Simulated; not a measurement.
# Cd4As6I2, PBEsol: a self-consistent calculation at fixed positions

Program: an electronic-structure code (development build), plane waves with its own PAW datasets. The cell is a known structure type with other elements put in, at an estimated volume. It was generated, and needn't be a real material.

## Input

Lengths are in Å, energies in eV and positions fractional. Keys for the starting density, mixing and convergence are left out.

```yaml
crystal:
  lattice:
    - [4.202236, 4.771258, 0.0]
    - [4.202236, -4.771258, 0.0]
    - [1.587397, 0.0, -7.944154]
  atoms:
    - { symbol: Cd, position: [0.153, 0.847, 0.0] }
    - { symbol: Cd, position: [0.847, 0.153, 0.5] }
    - { symbol: Cd, position: [0.644, 0.36, 0.914] }
    - { symbol: Cd, position: [0.36, 0.644, 0.414] }
    - { symbol: As, position: [0.168, 0.074, 0.683] }
    - { symbol: As, position: [0.074, 0.168, 0.183] }
    - { symbol: As, position: [0.032, 0.452, 0.961] }
    - { symbol: As, position: [0.452, 0.032, 0.461] }
    - { symbol: As, position: [0.417, 0.323, 0.243] }
    - { symbol: As, position: [0.323, 0.417, 0.743] }
    - { symbol: I, position: [0.623, 0.883, 0.96] }
    - { symbol: I, position: [0.883, 0.623, 0.46] }
kpoints:
  mp_grid: { grid: [3, 3, 3], shift: [0.5, 0.5, 0.5] }
magnetization:
  spin_polarized: false
scf:
  occupations: { method: methfessel_paxton, width: 0.2114 }
  lower_state_search: "off"
hamiltonian:
  pseudopotentials: { kind: paw }
  xc: pbesol
basis:
  ecutwfc: 420
```

## Result

- Free energy: -76481.0361 eV per cell, -6373.4197 eV per atom (its zero depends on the PAW datasets)
- Energy extrapolated to zero smearing: -76481.0361 eV per cell
- Valence electrons: 204
- k-points at the start of the run: 10
- Spin: not polarised

Electrons near each atom are the smooth valence density's integral over a sphere (radii in Å: Cd 1.40, As 1.40, I 1.40). The spheres may overlap, only waves up to 11 Å⁻¹ are summed, and the values aren't ionic charges.

| Atom | Electrons |
|---|---|
| Cd 1 | 18.73 |
| Cd 2 | 18.73 |
| Cd 3 | 18.75 |
| Cd 4 | 18.75 |
| As 5 | 14.08 |
| As 6 | 14.08 |
| As 7 | 14.15 |
| As 8 | 14.15 |
| As 9 | 14.10 |
| As 10 | 14.10 |
| I 11 | 15.08 |
| I 12 | 15.08 |

Long-wave Fourier components of the smooth valence density, as its integral over the cell times exp(-iG·r), in electrons:

| h k l | d, Å | Re | Im |
|---|---|---|---|
| 0 1 0 | 6.237 | -0.23 | -22.6 |
| 1 0 0 | 6.237 | -0.23 | -22.6 |
| 0 1 1 | 5.303 | -2.40 | -0.65 |
| 1 0 1 | 5.303 | 2.40 | 0.65 |
| 1 -1 0 | 4.771 | -0.66 | 0.00 |
| 0 1 -1 | 4.587 | -10.3 | 3.01 |
| 1 0 -1 | 4.587 | 10.3 | -3.01 |
| 1 1 0 | 4.121 | 14.4 | -2.22 |
| 1 -1 1 | 4.090 | 5.80 | -16.2 |
| 1 -1 -1 | 4.090 | -5.80 | -16.2 |
| 0 0 2 | 3.972 | 49.4 | 31.0 |
| 0 1 2 | 3.601 | -4.54 | 7.88 |
| 1 0 2 | 3.601 | -4.54 | 7.88 |
| 1 1 2 | 3.189 | -7.68 | -4.32 |

This state isn't known to be the ground state.
